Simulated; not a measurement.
# SrZn, r2SCAN: a self-consistent calculation at fixed positions

Program: an electronic-structure code (development build), plane waves with its own PAW datasets. The cell is a known structure type with other elements put in, then strained and with its atoms displaced. It was generated, and needn't be a real material.

## Input

Lengths are in Å, energies in eV and positions fractional. Keys for the starting density, mixing and convergence are left out.

```yaml
crystal:
  lattice:
    - [3.809533, -0.029366, 0.006232]
    - [-0.029366, 3.841017, 0.011252]
    - [0.006232, 0.011252, 3.89624]
  atoms:
    - { symbol: Sr, position: [0.383362, 0.480401, 0.516567] }
    - { symbol: Zn, position: [0.009666, 0.890077, 0.967145] }
kpoints:
  mp_grid: { grid: [5, 5, 5], shift: [0.5, 0.0, 0.0] }
magnetization:
  spin_polarized: false
scf:
  occupations: { method: fermi_dirac }
  lower_state_search: "off"
hamiltonian:
  pseudopotentials: { kind: paw }
  xc: r2scan
basis:
  ecutwfc: 500
```

## Result

- Free energy: -6880.6695 eV per cell, -3440.3347 eV per atom (its zero depends on the PAW datasets)
- Energy extrapolated to zero smearing: -6880.6492 eV per cell
- Valence electrons: 22
- k-points at the start of the run: 63
- Spin: not polarised

Electrons near each atom are the smooth valence density's integral over a sphere (radii in Å: Sr 1.40, Zn 1.40). The spheres may overlap, only waves up to 11 Å⁻¹ are summed, and the values aren't ionic charges.

| Atom | Electrons |
|---|---|
| Sr 1 | 8.08 |
| Zn 2 | 11.17 |

Long-wave Fourier components of the smooth valence density, as its integral over the cell times exp(-iG·r), in electrons:

| h k l | d, Å | Re | Im |
|---|---|---|---|
| 0 0 1 | 3.896 | 3.48 | 2.60 |
| 0 1 0 | 3.841 | 1.51 | 5.38 |
| 1 0 0 | 3.809 | 5.17 | -4.51 |
| 0 1 1 | 2.743 | 9.05 | 6.33 |
| 1 0 1 | 2.728 | 11.2 | 3.55 |
| 0 1 -1 | 2.727 | 11.0 | 4.62 |
| 1 -1 0 | 2.726 | 9.13 | -3.13 |
| 1 0 -1 | 2.719 | 10.4 | 0.88 |
| 1 1 0 | 2.684 | 8.99 | 7.66 |
| 1 -1 -1 | 2.235 | 1.59 | -7.66 |
| 1 -1 1 | 2.232 | 3.20 | -5.06 |
| 1 1 1 | 2.217 | 2.41 | 3.05 |
| 1 1 -1 | 2.204 | 4.53 | 0.37 |
| 0 0 2 | 1.948 | 7.83 | 2.08 |

This state isn't known to be the ground state.
